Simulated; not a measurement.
# O6PtNa2H6, PBE: a self-consistent calculation at fixed positions

Program: an electronic-structure code (development build), plane waves with its own PAW datasets. The cell matches entry 1524013 of the Crystallography Open Database, at 1.008 times its volume per atom.

## Input

Lengths are in Å, energies in eV and positions fractional. Keys for the starting density, mixing and convergence are left out.

```yaml
crystal:
  lattice:
    - [2.923103, 5.062959, 0.0]
    - [-2.923103, 5.062959, 0.0]
    - [0.0, 0.0, 4.7674]
  atoms:
    - { symbol: O, position: [0.296, 0.727, 0.256] }
    - { symbol: O, position: [0.977, 0.296, 0.256] }
    - { symbol: O, position: [0.727, 0.977, 0.256] }
    - { symbol: O, position: [0.704, 0.273, 0.744] }
    - { symbol: O, position: [0.023, 0.704, 0.744] }
    - { symbol: O, position: [0.273, 0.023, 0.744] }
    - { symbol: Pt, position: [0.0, 0.0, 0.0] }
    - { symbol: Na, position: [0.3333, 0.3334, 0.0] }
    - { symbol: Na, position: [0.6667, 0.6666, 0.0] }
    - { symbol: H, position: [0.346, 0.803, 0.404] }
    - { symbol: H, position: [0.851, 0.346, 0.404] }
    - { symbol: H, position: [0.803, 0.851, 0.404] }
    - { symbol: H, position: [0.654, 0.197, 0.596] }
    - { symbol: H, position: [0.149, 0.654, 0.596] }
    - { symbol: H, position: [0.197, 0.149, 0.596] }
kpoints:
  mp_grid: { grid: [4, 4, 4], shift: [0.0, 0.0, 0.0] }
magnetization:
  spin_polarized: false
scf:
  occupations: { method: fermi_dirac }
  lower_state_search: "off"
hamiltonian:
  pseudopotentials: { kind: paw }
  xc: pbe
basis:
  ecutwfc: 420
```

## Result

- Free energy: -18996.8010 eV per cell, -1266.4534 eV per atom (its zero depends on the PAW datasets)
- Energy extrapolated to zero smearing: -18996.8010 eV per cell
- Valence electrons: 78
- k-points at the start of the run: 36
- Spin: not polarised

Electrons near each atom are the smooth valence density's integral over a sphere (radii in Å: O 0.95, Pt 1.40, Na 1.40, H 0.66). The spheres may overlap, only waves up to 11 Å⁻¹ are summed, and the values aren't ionic charges.

| Atom | Electrons |
|---|---|
| O 1 | 5.84 |
| O 2 | 5.84 |
| O 3 | 5.84 |
| O 4 | 5.84 |
| O 5 | 5.84 |
| O 6 | 5.84 |
| Pt 7 | 17.16 |
| Na 8 | 8.38 |
| Na 9 | 8.38 |
| H 10 | 1.10 |
| H 11 | 1.10 |
| H 12 | 1.10 |
| H 13 | 1.10 |
| H 14 | 1.10 |
| H 15 | 1.10 |

Long-wave Fourier components of the smooth valence density, as its integral over the cell times exp(-iG·r), in electrons:

| h k l | d, Å | Re | Im |
|---|---|---|---|
| 0 1 0 | 5.063 | 13.5 | 0.00 |
| 1 0 0 | 5.063 | 13.5 | 0.00 |
| 1 1 0 | 5.063 | 13.5 | 0.00 |
| 0 0 1 | 4.767 | 25.0 | 0.00 |
| 0 1 1 | 3.471 | 6.60 | 0.00 |
| 0 1 -1 | 3.471 | 1.93 | 0.00 |
| 1 0 1 | 3.471 | 6.61 | 0.00 |
| 1 0 -1 | 3.471 | 1.94 | 0.00 |
| 1 1 1 | 3.471 | 1.94 | 0.00 |
| 1 1 -1 | 3.471 | 6.61 | 0.00 |
| 1 -1 0 | 2.923 | 10.7 | 0.00 |
| 1 2 0 | 2.923 | 10.7 | 0.00 |
| 2 1 0 | 2.923 | 10.7 | 0.00 |
| 0 2 0 | 2.531 | -5.05 | 0.00 |

This state isn't known to be the ground state.
